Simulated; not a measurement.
# Ge2Li2, r2SCAN with spin-orbit coupling: a self-consistent calculation at fixed positions

Program: an electronic-structure code (development build), plane waves with its own PAW datasets. The cell is a known structure type with other elements put in, then strained and with its atoms displaced. It was generated, and needn't be a real material.

## Input

Lengths are in Å, energies in eV and positions fractional. Keys for the starting density, mixing and convergence are left out.

```yaml
crystal:
  lattice:
    - [0.016703, 3.237811, 3.168294]
    - [3.226624, -0.00333, 3.188327]
    - [3.209527, 3.240747, 0.013767]
  atoms:
    - { symbol: Ge, position: [0.519872, 0.441163, 0.568303] }
    - { symbol: Ge, position: [0.758008, 0.756456, 0.713356] }
    - { symbol: Li, position: [0.997953, 0.954598, 0.96693] }
    - { symbol: Li, position: [0.229301, 0.28621, 0.254862] }
kpoints:
  mp_grid: { grid: [5, 5, 5], shift: [0.5, 0.0, 0.5] }
magnetization:
  noncollinear: true
  spin_orbit: true
scf:
  occupations: { method: cold, width: 0.0465 }
hamiltonian:
  pseudopotentials: { kind: paw_fr }
  xc: r2scan
basis:
  ecutwfc: 500
```

## Result

- Free energy: -9010.6138 eV per cell, -2252.6534 eV per atom (its zero depends on the PAW datasets)
- Energy extrapolated to zero smearing: -9010.6135 eV per cell
- Valence electrons: 34
- k-points at the start of the run: 63
- Spin: spinor wavefunctions, with every site's spin moment under 0.01 μB

Electrons near each atom are the smooth valence density's integral over a sphere (radii in Å: Ge 1.40, Li 1.40). The spheres may overlap, only waves up to 11 Å⁻¹ are summed, and the values aren't ionic charges.

| Atom | Electrons |
|---|---|
| Ge 1 | 12.90 |
| Ge 2 | 12.87 |
| Li 3 | 2.73 |
| Li 4 | 2.76 |

Long-wave Fourier components of the smooth valence density, as the integral over the cell of the density times exp(-iG·r), in electrons:

| h k l | d, Å | Re | Im |
|---|---|---|---|
| 0 1 0 | 3.719 | -8.16 | 5.47 |
| 1 1 1 | 3.714 | -7.09 | -5.65 |
| 0 0 1 | 3.692 | -10.3 | 13.3 |
| 1 0 0 | 3.688 | -7.82 | 10.1 |
| 1 0 1 | 3.241 | -1.38 | -6.90 |
| 0 1 1 | 3.210 | 0.00 | -1.09 |
| 1 1 0 | 3.171 | -0.33 | 4.09 |
| 1 -1 0 | 2.281 | 18.2 | -3.77 |
| 1 1 2 | 2.280 | 16.8 | -0.94 |
| 0 1 -1 | 2.269 | 16.4 | 3.41 |
| 1 2 1 | 2.268 | 18.4 | 2.83 |
| 2 1 1 | 2.264 | 18.5 | -0.94 |
| 1 0 -1 | 2.244 | 18.2 | 0.12 |
| 1 -1 1 | 1.952 | -3.91 | 11.2 |

This state isn't known to be the ground state.
